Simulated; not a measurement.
# Co8S16H, a composed functional: a self-consistent calculation at fixed positions

Program: an electronic-structure code (development build), plane waves with its own PAW datasets. The cell is a crystal's, with a point defect. It was generated, and needn't be a real material.

## Input

Lengths are in Å, energies in eV and positions fractional. Keys for the starting density, mixing and convergence are left out.

```yaml
crystal:
  lattice:
    - [5.783333, -0.061551, -5.699331]
    - [-0.162985, 5.520422, -0.101433]
    - [5.523905, -0.264418, 5.439904]
  atoms:
    - { symbol: Co, position: [0.995223, 0.005775, 0.001617], spin: 3.0 }
    - { symbol: Co, position: [0.510316, 0.001501, 0.507351], spin: 3.0 }
    - { symbol: Co, position: [0.016965, 0.986652, 0.498876], spin: 3.0 }
    - { symbol: Co, position: [0.495792, 0.004922, 0.000842], spin: 3.0 }
    - { symbol: Co, position: [0.266947, 0.502791, 0.252107], spin: 3.0 }
    - { symbol: Co, position: [0.758974, 0.450733, 0.738702], spin: 3.0 }
    - { symbol: Co, position: [0.257428, 0.501158, 0.76895], spin: 3.0 }
    - { symbol: Co, position: [0.751249, 0.466507, 0.237818], spin: 3.0 }
    - { symbol: S, position: [0.011664, 0.388112, 0.381302] }
    - { symbol: S, position: [0.491791, 0.394246, 0.88043] }
    - { symbol: S, position: [0.127379, 0.615554, 0.981085] }
    - { symbol: S, position: [0.599001, 0.618933, 0.489069] }
    - { symbol: S, position: [0.136827, 0.099639, 0.751153] }
    - { symbol: S, position: [0.645178, 0.101497, 0.245241] }
    - { symbol: S, position: [0.249005, 0.883418, 0.375325] }
    - { symbol: S, position: [0.755442, 0.917819, 0.89226] }
    - { symbol: S, position: [0.98824, 0.633163, 0.614324] }
    - { symbol: S, position: [0.534062, 0.634268, 0.136819] }
    - { symbol: S, position: [0.383137, 0.407511, 0.513411] }
    - { symbol: S, position: [0.880077, 0.397098, 0.998185] }
    - { symbol: S, position: [0.356583, 0.87071, 0.738814] }
    - { symbol: S, position: [0.861462, 0.895996, 0.246808] }
    - { symbol: S, position: [0.248909, 0.094359, 0.159276] }
    - { symbol: S, position: [0.750939, 0.124252, 0.630333] }
    - { symbol: H, position: [0.868709, 0.213824, 0.834583] }
kpoints:
  mp_grid: { grid: [3, 3, 3], shift: [0.5, 0.0, 0.0] }
magnetization:
  spin_polarized: true
scf:
  occupations: { method: fermi_dirac, width: 0.0242 }
hamiltonian:
  pseudopotentials: { kind: paw }
  xc: { exchange: r2scan, correlation: pbe }
basis:
  ecutwfc: 500
```

## Result

- Free energy: -55563.2261 eV per cell, -2222.5290 eV per atom (its zero depends on the PAW datasets)
- Energy extrapolated to zero smearing: -55563.2191 eV per cell
- Valence electrons: 233
- k-points at the start of the run: 14
- Spin: collinear

Electrons near each atom are the smooth valence density's integral over a sphere (radii in Å: Co 1.39, S 1.32, H 0.66). The spheres may overlap, only waves up to 11 Å⁻¹ are summed, and the values aren't ionic charges. The spin moments are the program's own, from other spheres that don't overlap.

| Atom | Electrons | Spin moment, μB |
|---|---|---|
| Co 1 | 17.02 | 1.21 |
| Co 2 | 16.92 | 1.30 |
| Co 3 | 17.11 | 0.94 |
| Co 4 | 16.84 | 1.08 |
| Co 5 | 16.81 | 1.14 |
| Co 6 | 17.22 | 1.25 |
| Co 7 | 17.42 | 0.85 |
| Co 8 | 17.18 | 1.12 |
| S 9 | 5.43 | -0.03 |
| S 10 | 5.42 | 0.01 |
| S 11 | 5.59 | 0.01 |
| S 12 | 5.56 | 0.01 |
| S 13 | 5.53 | 0.01 |
| S 14 | 5.65 | -0.02 |
| S 15 | 5.66 | -0.02 |
| S 16 | 5.48 | -0.03 |
| S 17 | 5.49 | 0.01 |
| S 18 | 5.45 | -0.02 |
| S 19 | 5.58 | -0.01 |
| S 20 | 5.68 | 0.02 |
| S 21 | 5.53 | -0.02 |
| S 22 | 5.56 | 0.01 |
| S 23 | 5.53 | -0.03 |
| S 24 | 5.79 | 0.00 |
| H 25 | 0.67 | 0.01 |

Long-wave Fourier components of the smooth valence density, as the integral over the cell of the density times exp(-iG·r), in electrons:

| h k l | d, Å | Re | Im |
|---|---|---|---|
| 1 0 0 | 8.118 | -0.86 | 0.43 |
| 0 0 1 | 7.739 | 1.29 | 0.32 |
| 1 0 1 | 5.641 | 2.55 | 3.73 |
| 1 0 -1 | 5.562 | -0.46 | -0.08 |
| 0 1 0 | 5.510 | 2.31 | -6.02 |
| 0 1 -1 | 4.640 | -3.62 | -2.37 |
| 1 -1 0 | 4.591 | -7.25 | 1.42 |
| 1 1 0 | 4.528 | 12.3 | 0.76 |
| 0 1 1 | 4.352 | 2.05 | -3.00 |
| 1 -1 1 | 4.065 | -0.04 | -1.32 |
| 2 0 0 | 4.059 | -1.79 | 2.81 |
| 1 1 -1 | 3.992 | 1.19 | -0.33 |
| 0 0 2 | 3.869 | -0.23 | -1.03 |
| 1 -1 -1 | 3.841 | -0.33 | 8.61 |

This state isn't known to be the ground state.
